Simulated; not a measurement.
# C3SeH4, r2SCAN: a self-consistent calculation at fixed positions

Program: an electronic-structure code (development build), plane waves with its own PAW datasets. The system is an isolated atom, molecule or cluster in a periodic box.

## Input

Lengths are in Å, energies in eV and positions fractional. Keys for the starting density, mixing and convergence are left out.

```yaml
crystal:
  lattice:
    - [11.970448, 0.0, 0.0]
    - [0.0, 9.382126, 0.0]
    - [0.0, 0.0, 11.228322]
  atoms:
    - { symbol: C, position: [0.457900417, 0.545278292, 0.402596705] }
    - { symbol: Se, position: [0.597248752, 0.61434522, 0.469925719] }
    - { symbol: C, position: [0.607620185, 0.476022046, 0.598172833] }
    - { symbol: C, position: [0.367719915, 0.502673831, 0.365076336] }
    - { symbol: H, position: [0.697733788, 0.44725688, 0.607433053] }
    - { symbol: H, position: [0.575502801, 0.520278744, 0.677755784] }
    - { symbol: H, position: [0.561218216, 0.38565478, 0.574395075] }
    - { symbol: H, position: [0.302266212, 0.467682713, 0.322244216] }
kpoints:
  mp_grid: { grid: [1, 1, 1], shift: [0.0, 0.0, 0.0] }
magnetization:
  spin_polarized: false
scf:
  occupations: { method: fermi_dirac, width: 0.0729 }
  lower_state_search: "off"
hamiltonian:
  pseudopotentials: { kind: paw }
  xc: r2scan
basis:
  ecutwfc: 500
```

## Result

- Free energy: -6293.8897 eV per cell, -786.7362 eV per atom (its zero depends on the PAW datasets)
- Energy extrapolated to zero smearing: -6293.8897 eV per cell
- Valence electrons: 32
- k-points at the start of the run: 1
- Spin: not polarised

Electrons near each atom are the smooth valence density's integral over a sphere (radii in Å: C 1.06, Se 1.40, H 0.66). The spheres may overlap, only waves up to 11 Å⁻¹ are summed, and the values aren't ionic charges.

| Atom | Electrons |
|---|---|
| C 1 | 4.28 |
| Se 2 | 15.24 |
| C 3 | 4.50 |
| C 4 | 4.55 |
| H 5 | 0.84 |
| H 6 | 0.92 |
| H 7 | 0.93 |
| H 8 | 0.99 |

Long-wave Fourier components of the smooth valence density, as its integral over the cell times exp(-iG·r), in electrons:

| h k l | d, Å | Re | Im |
|---|---|---|---|
| 1 0 0 | 11.970 | -24.5 | 8.20 |
| 0 0 1 | 11.228 | -26.5 | -4.85 |
| 0 1 0 | 9.382 | -26.1 | 9.67 |
| 1 0 1 | 8.189 | 16.5 | -4.84 |
| 1 0 -1 | 8.189 | 24.7 | -12.1 |
| 1 1 0 | 7.384 | 15.3 | -13.7 |
| 1 -1 0 | 7.384 | 24.5 | 2.33 |
| 0 1 1 | 7.200 | 24.2 | -5.27 |
| 0 1 -1 | 7.200 | 18.2 | -13.2 |
| 1 1 1 | 6.170 | -10.2 | 12.1 |
| 1 1 -1 | 6.170 | -13.7 | 15.2 |
| 1 -1 1 | 6.170 | -14.3 | -5.82 |
| 1 -1 -1 | 6.170 | -27.4 | 2.75 |
| 2 0 0 | 5.985 | 8.16 | -12.8 |

This state isn't known to be the ground state.
